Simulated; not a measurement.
# Os2P4, PBE: a self-consistent calculation at fixed positions

Program: an electronic-structure code (development build), plane waves with its own PAW datasets. The cell is a known structure type with other elements put in, then strained and with its atoms displaced. It was generated, and needn't be a real material.

## Input

Lengths are in Å, energies in eV and positions fractional. Keys for the starting density, mixing and convergence are left out.

```yaml
crystal:
  lattice:
    - [5.113963, 0.003865, -0.075579]
    - [0.004365, 5.811815, 0.036473]
    - [-0.041091, 0.017562, 2.80683]
  atoms:
    - { symbol: Os, position: [0.002598, 0.998636, 0.992746] }
    - { symbol: Os, position: [0.495711, 0.493778, 0.507215] }
    - { symbol: P, position: [0.179411, 0.363992, 0.997097] }
    - { symbol: P, position: [0.830078, 0.641993, 0.004679] }
    - { symbol: P, position: [0.671805, 0.138534, 0.504959] }
    - { symbol: P, position: [0.320601, 0.858698, 0.499418] }
kpoints:
  mp_grid: { grid: [4, 3, 6], shift: [0.5, 0.0, 0.5] }
magnetization:
  spin_polarized: false
scf:
  occupations: { method: fermi_dirac }
  lower_state_search: "off"
hamiltonian:
  pseudopotentials: { kind: paw }
  xc: pbe
basis:
  ecutwfc: 420
```

## Result

- Free energy: -25794.0645 eV per cell, -4299.0108 eV per atom (its zero depends on the PAW datasets)
- Energy extrapolated to zero smearing: -25794.0639 eV per cell
- Valence electrons: 52
- k-points at the start of the run: 36
- Spin: not polarised

Electrons near each atom are the smooth valence density's integral over a sphere (radii in Å: Os 1.40, P 1.39). The spheres may overlap, only waves up to 11 Å⁻¹ are summed, and the values aren't ionic charges.

| Atom | Electrons |
|---|---|
| Os 1 | 15.67 |
| Os 2 | 15.67 |
| P 3 | 5.27 |
| P 4 | 5.11 |
| P 5 | 5.17 |
| P 6 | 5.22 |

Long-wave Fourier components of the smooth valence density, as the integral over the cell of the density times exp(-iG·r), in electrons:

| h k l | d, Å | Re | Im |
|---|---|---|---|
| 0 1 0 | 5.811 | -0.02 | -0.29 |
| 1 0 0 | 5.112 | 0.04 | -0.75 |
| 1 1 0 | 3.842 | 19.3 | 0.99 |
| 1 -1 0 | 3.835 | 19.3 | -0.52 |
| 0 2 0 | 2.906 | 16.3 | 0.90 |
| 0 0 1 | 2.806 | 0.00 | 0.82 |
| 2 0 0 | 2.556 | 12.3 | 0.19 |
| 0 1 1 | 2.539 | 12.2 | 0.41 |
| 1 2 0 | 2.528 | 3.74 | -0.82 |
| 1 -2 0 | 2.524 | -3.66 | 0.08 |
| 0 1 -1 | 2.514 | 11.9 | 0.35 |
| 1 0 -1 | 2.491 | 16.7 | 0.09 |
| 1 0 1 | 2.430 | 16.0 | 0.06 |
| 2 1 0 | 2.341 | -2.05 | -0.85 |

This state isn't known to be the ground state.
